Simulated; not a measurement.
# Al3Cu2Mg2, r2SCAN: a self-consistent calculation at fixed positions

Program: an electronic-structure code (development build), plane waves with its own PAW datasets. The cell is a crystal's, with a point defect. It was generated, and needn't be a real material.

## Input

Lengths are in Å, energies in eV and positions fractional. Keys for the starting density, mixing and convergence are left out.

```yaml
crystal:
  lattice:
    - [4.087455, 0.02353, 0.084717]
    - [2.016558, -4.597537, 0.010582]
    - [-0.150433, -0.048867, -7.267488]
  atoms:
    - { symbol: Al, position: [0.612728, 0.764958, 0.424241] }
    - { symbol: Al, position: [0.660225, 0.742905, 0.077571] }
    - { symbol: Al, position: [0.396423, 0.270127, 0.551211] }
    - { symbol: Cu, position: [0.823301, 0.417507, 0.769776] }
    - { symbol: Cu, position: [0.231137, 0.594672, 0.245894] }
    - { symbol: Mg, position: [0.074789, 0.856702, 0.72671] }
    - { symbol: Mg, position: [0.989219, 0.104468, 0.24888] }
kpoints:
  mp_grid: { grid: [5, 4, 3], shift: [0.0, 0.5, 0.0] }
magnetization:
  spin_polarized: false
scf:
  occupations: { method: gaussian, width: 0.0134 }
  lower_state_search: "off"
hamiltonian:
  pseudopotentials: { kind: paw }
  xc: r2scan
basis:
  ecutwfc: 500
```

## Result

- Free energy: -18735.0641 eV per cell, -2676.4377 eV per atom (its zero depends on the PAW datasets)
- Energy extrapolated to zero smearing: -18735.0639 eV per cell
- Valence electrons: 67
- k-points at the start of the run: 30
- Spin: not polarised

Electrons near each atom are the smooth valence density's integral over a sphere (radii in Å: Al 1.40, Cu 1.40, Mg 1.40). The spheres may overlap, only waves up to 11 Å⁻¹ are summed, and the values aren't ionic charges.

| Atom | Electrons |
|---|---|
| Al 1 | 2.18 |
| Al 2 | 2.06 |
| Al 3 | 2.04 |
| Cu 4 | 18.39 |
| Cu 5 | 18.77 |
| Mg 6 | 8.85 |
| Mg 7 | 9.00 |

Long-wave Fourier components of the smooth valence density, as its integral over the cell times exp(-iG·r), in electrons:

| h k l | d, Å | Re | Im |
|---|---|---|---|
| 0 0 1 | 7.262 | -0.75 | -1.62 |
| 0 1 0 | 4.609 | -16.9 | 4.02 |
| 0 1 1 | 3.915 | 4.72 | -2.71 |
| 0 1 -1 | 3.868 | -10.4 | 1.38 |
| 1 0 0 | 3.750 | 21.4 | -3.65 |
| 1 1 0 | 3.719 | 19.6 | -3.17 |
| 0 0 2 | 3.631 | -44.2 | 0.19 |
| 1 0 -1 | 3.393 | 25.1 | -2.01 |
| 1 1 -1 | 3.354 | -21.2 | 2.74 |
| 1 0 1 | 3.275 | -23.5 | 6.53 |
| 1 1 1 | 3.268 | 20.3 | -7.63 |
| 0 1 2 | 2.871 | 17.6 | -5.81 |
| 0 1 -2 | 2.834 | 10.6 | 1.58 |
| 1 0 -2 | 2.667 | -15.7 | 4.61 |

This state isn't known to be the ground state.
